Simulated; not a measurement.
# Gd3Al7Ag2, r2SCAN: a self-consistent calculation at fixed positions

Program: an electronic-structure code (development build), plane waves with its own PAW datasets. The cell matches entry 1509774 of the Crystallography Open Database, at 1.027 times its volume per atom.

## Input

Lengths are in Å, energies in eV and positions fractional. Keys for the starting density, mixing and convergence are left out.

```yaml
crystal:
  lattice:
    - [2.808385, 4.864265, 0.0]
    - [-2.808385, 4.864265, 0.0]
    - [0.0, -3.24284, 8.872939]
  atoms:
    - { symbol: Gd, position: [0.0, 0.0, 0.0] }
    - { symbol: Gd, position: [0.1419, 0.1419, 0.4257] }
    - { symbol: Gd, position: [0.8581, 0.8581, 0.5743] }
    - { symbol: Al, position: [0.5859, 0.0798, 0.2516] }
    - { symbol: Al, position: [0.5859, 0.5859, 0.2516] }
    - { symbol: Al, position: [0.0798, 0.5859, 0.2516] }
    - { symbol: Al, position: [0.4141, 0.9202, 0.7484] }
    - { symbol: Al, position: [0.9202, 0.4141, 0.7484] }
    - { symbol: Al, position: [0.4141, 0.4141, 0.7484] }
    - { symbol: Al, position: [0.5, 0.5, 0.5] }
    - { symbol: Ag, position: [0.3357, 0.3357, 0.0071] }
    - { symbol: Ag, position: [0.6643, 0.6643, 0.9929] }
kpoints:
  mp_grid: { grid: [4, 4, 2], shift: [0.5, 0.5, 0.0] }
magnetization:
  spin_polarized: false
scf:
  occupations: { method: cold, width: 0.0101 }
hamiltonian:
  pseudopotentials: { kind: paw }
  xc: r2scan
basis:
  ecutwfc: 500
```

## Result

- Free energy: -47011.0060 eV per cell, -3917.5838 eV per atom (its zero depends on the PAW datasets)
- Energy extrapolated to zero smearing: -47011.0061 eV per cell
- Valence electrons: 113
- k-points at the start of the run: 16 (the crystal's symmetry wasn't imposed)
- Spin: not polarised

Electrons near each atom are the smooth valence density's integral over a sphere (radii in Å: Gd 1.40, Al 1.40, Ag 1.40). The spheres may overlap, only waves up to 11 Å⁻¹ are summed, and the values aren't ionic charges.

| Atom | Electrons |
|---|---|
| Gd 1 | 15.78 |
| Gd 2 | 15.90 |
| Gd 3 | 15.90 |
| Al 4 | 2.12 |
| Al 5 | 2.11 |
| Al 6 | 2.12 |
| Al 7 | 2.12 |
| Al 8 | 2.12 |
| Al 9 | 2.11 |
| Al 10 | 2.16 |
| Ag 11 | 18.21 |
| Ag 12 | 18.21 |

Long-wave Fourier components of the smooth valence density, as its integral over the cell times exp(-iG·r), in electrons:

| h k l | d, Å | Re | Im |
|---|---|---|---|
| 0 0 1 | 8.873 | 20.2 | 0.00 |
| 0 1 0 | 4.785 | 11.1 | 0.00 |
| 1 0 0 | 4.785 | 11.1 | 0.00 |
| 1 1 -1 | 4.785 | 11.1 | 0.00 |
| 1 1 0 | 4.569 | -7.09 | 0.00 |
| 0 1 -1 | 4.569 | -7.09 | 0.00 |
| 1 0 -1 | 4.569 | -7.10 | 0.00 |
| 0 0 2 | 4.436 | 53.6 | 0.00 |
| 0 1 1 | 3.927 | -24.3 | 0.00 |
| 1 0 1 | 3.927 | -24.3 | 0.00 |
| 1 1 -2 | 3.927 | -24.3 | 0.00 |
| 1 1 1 | 3.591 | -5.67 | 0.00 |
| 0 1 -2 | 3.591 | -5.70 | 0.00 |
| 1 0 -2 | 3.591 | -5.68 | 0.00 |

This state isn't known to be the ground state.
